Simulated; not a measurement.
# Y4S4, PBE: a self-consistent calculation at fixed positions

Program: an electronic-structure code (development build), plane waves with its own PAW datasets. The cell is strained, with displaced atoms. It was generated, and needn't be a real material.

## Input

Lengths are in Å, energies in eV and positions fractional. Keys for the starting density, mixing and convergence are left out.

```yaml
crystal:
  lattice:
    - [-2.699306, 5.341566, 2.833145]
    - [2.872926, -2.362567, 5.223479]
    - [2.857463, 2.66931, 0.161103]
  atoms:
    - { symbol: "Y", position: [0.2544, 0.373881, 0.863069] }
    - { symbol: "Y", position: [0.254469, 0.879446, 0.362131] }
    - { symbol: "Y", position: [0.754092, 0.123549, 0.615535] }
    - { symbol: "Y", position: [0.769452, 0.617093, 0.107202] }
    - { symbol: S, position: [0.01262, 0.003028, 0.999247] }
    - { symbol: S, position: [0.996075, 0.501241, 0.51862] }
    - { symbol: S, position: [0.490636, 0.743662, 0.765728] }
    - { symbol: S, position: [0.508104, 0.251154, 0.240095] }
kpoints:
  mp_grid: { grid: [3, 3, 5], shift: [0.5, 0.0, 0.0] }
magnetization:
  spin_polarized: false
scf:
  occupations: { method: fermi_dirac }
  lower_state_search: "off"
hamiltonian:
  pseudopotentials: { kind: paw }
  xc: pbe
basis:
  ecutwfc: 420
```

## Result

- Free energy: -19018.2050 eV per cell, -2377.2756 eV per atom (its zero depends on the PAW datasets)
- Energy extrapolated to zero smearing: -19018.1557 eV per cell
- Valence electrons: 68
- k-points at the start of the run: 23
- Spin: not polarised

Electrons near each atom are the smooth valence density's integral over a sphere (radii in Å: Y 1.40, S 1.32). The spheres may overlap, only waves up to 11 Å⁻¹ are summed, and the values aren't ionic charges.

| Atom | Electrons |
|---|---|
| Y 1 | 9.11 |
| Y 2 | 9.10 |
| Y 3 | 9.06 |
| Y 4 | 9.09 |
| S 5 | 5.61 |
| S 6 | 5.64 |
| S 7 | 5.58 |
| S 8 | 5.61 |

Long-wave Fourier components of the smooth valence density, as its integral over the cell times exp(-iG·r), in electrons:

| h k l | d, Å | Re | Im |
|---|---|---|---|
| 1 0 0 | 6.285 | 0.84 | -0.38 |
| 0 1 0 | 6.283 | -0.27 | -0.55 |
| 1 -1 0 | 4.872 | -0.95 | -1.31 |
| 1 1 0 | 4.111 | 0.14 | -0.33 |
| 0 0 1 | 3.724 | 0.87 | 0.68 |
| 1 0 1 | 3.708 | 0.01 | -0.17 |
| 0 1 1 | 3.441 | -0.62 | -0.53 |
| 1 1 1 | 3.268 | -11.0 | -1.55 |
| 2 0 0 | 3.142 | -10.6 | 2.01 |
| 0 2 0 | 3.142 | 0.89 | -0.32 |
| 1 -1 1 | 3.123 | -0.89 | -0.23 |
| 2 -1 0 | 3.021 | 1.05 | -1.72 |
| 1 -2 0 | 3.021 | -10.3 | 1.34 |
| 0 1 -1 | 3.010 | -10.4 | 1.98 |

This state isn't known to be the ground state.
